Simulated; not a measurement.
# Cu2Ag2Se2, PBE +U with spin-orbit coupling: a self-consistent calculation at fixed positions

Program: an electronic-structure code (development build), plane waves with its own PAW datasets. The cell is strained, with displaced atoms. It was generated, and needn't be a real material.

## Input

Lengths are in Å, energies in eV and positions fractional. Keys for the starting density, mixing and convergence are left out.

```yaml
crystal:
  lattice:
    - [4.170136, -0.000584, -0.085472]
    - [-0.00058, 4.033259, 0.001514]
    - [-0.131384, 0.002347, 6.188343]
  atoms:
    - { symbol: Cu, position: [0.231568, 0.71982, 0.12023], spin: 1, spin_axis: [-0.02123, 0.00038, 0.99977] }
    - { symbol: Cu, position: [0.754556, 0.241794, 0.897266], spin: 1, spin_axis: [-0.02123, 0.00038, 0.99977] }
    - { symbol: Ag, position: [0.242141, 0.258813, 0.461168] }
    - { symbol: Ag, position: [0.763522, 0.732604, 0.553398] }
    - { symbol: Se, position: [0.260999, 0.268103, 0.869936] }
    - { symbol: Se, position: [0.766566, 0.789435, 0.120728] }
kpoints:
  mp_grid: { grid: [4, 5, 3], shift: [0.5, 0.5, 0.0] }
magnetization:
  noncollinear: true
  spin_orbit: true
scf:
  occupations: { method: cold, width: 0.0205 }
hamiltonian:
  pseudopotentials: { kind: paw_fr }
  xc: pbe
  hubbard:
    projectors: all-electron-ortho-atomic
    sites: [{ species: Cu, l: d, u: 3.87, j: 0.73 }]
basis:
  ecutwfc: 420
```

## Result

- Free energy: -39371.2492 eV per cell, -6561.8749 eV per atom (its zero depends on the PAW datasets)
- Energy extrapolated to zero smearing: -39371.2492 eV per cell
- Valence electrons: 108
- k-points at the start of the run: 60
- Spin: spinor wavefunctions, with every site's spin moment under 0.01 μB

Electrons near each atom are the smooth valence density's integral over a sphere (radii in Å: Cu 1.40, Ag 1.40, Se 1.40). The spheres may overlap, only waves up to 11 Å⁻¹ are summed, and the values aren't ionic charges.

| Atom | Electrons |
|---|---|
| Cu 1 | 19.32 |
| Cu 2 | 19.36 |
| Ag 3 | 17.97 |
| Ag 4 | 17.89 |
| Se 5 | 15.63 |
| Se 6 | 15.74 |

Eigenvalues of the Hubbard occupation matrices (spin and orbital together):

- Cu 1 3d: 0.94 0.94 0.98 0.98 0.99 0.99 0.99 0.99 0.99 0.99
- Cu 2 3d: 0.94 0.94 0.98 0.98 0.99 0.99 0.99 0.99 0.99 0.99

Long-wave Fourier components of the smooth valence density, as the integral over the cell of the density times exp(-iG·r), in electrons:

| h k l | d, Å | Re | Im |
|---|---|---|---|
| 0 0 1 | 6.184 | 14.6 | 0.61 |
| 1 0 0 | 4.167 | 4.85 | 0.03 |
| 0 1 0 | 4.033 | -3.02 | -0.63 |
| 1 0 -1 | 3.525 | 11.2 | 4.25 |
| 1 0 1 | 3.391 | -10.6 | -0.18 |
| 0 1 1 | 3.380 | 29.9 | -1.38 |
| 0 1 -1 | 3.377 | -26.2 | 0.22 |
| 0 0 2 | 3.092 | 26.3 | -2.52 |
| 1 -1 0 | 2.899 | 16.8 | 3.12 |
| 1 1 0 | 2.898 | -16.9 | 10.1 |
| 1 -1 -1 | 2.655 | -30.2 | 1.29 |
| 1 1 -1 | 2.653 | 25.1 | 9.66 |
| 1 1 1 | 2.596 | 32.2 | 4.72 |
| 1 -1 1 | 2.595 | -26.4 | 6.36 |

This state isn't known to be the ground state.
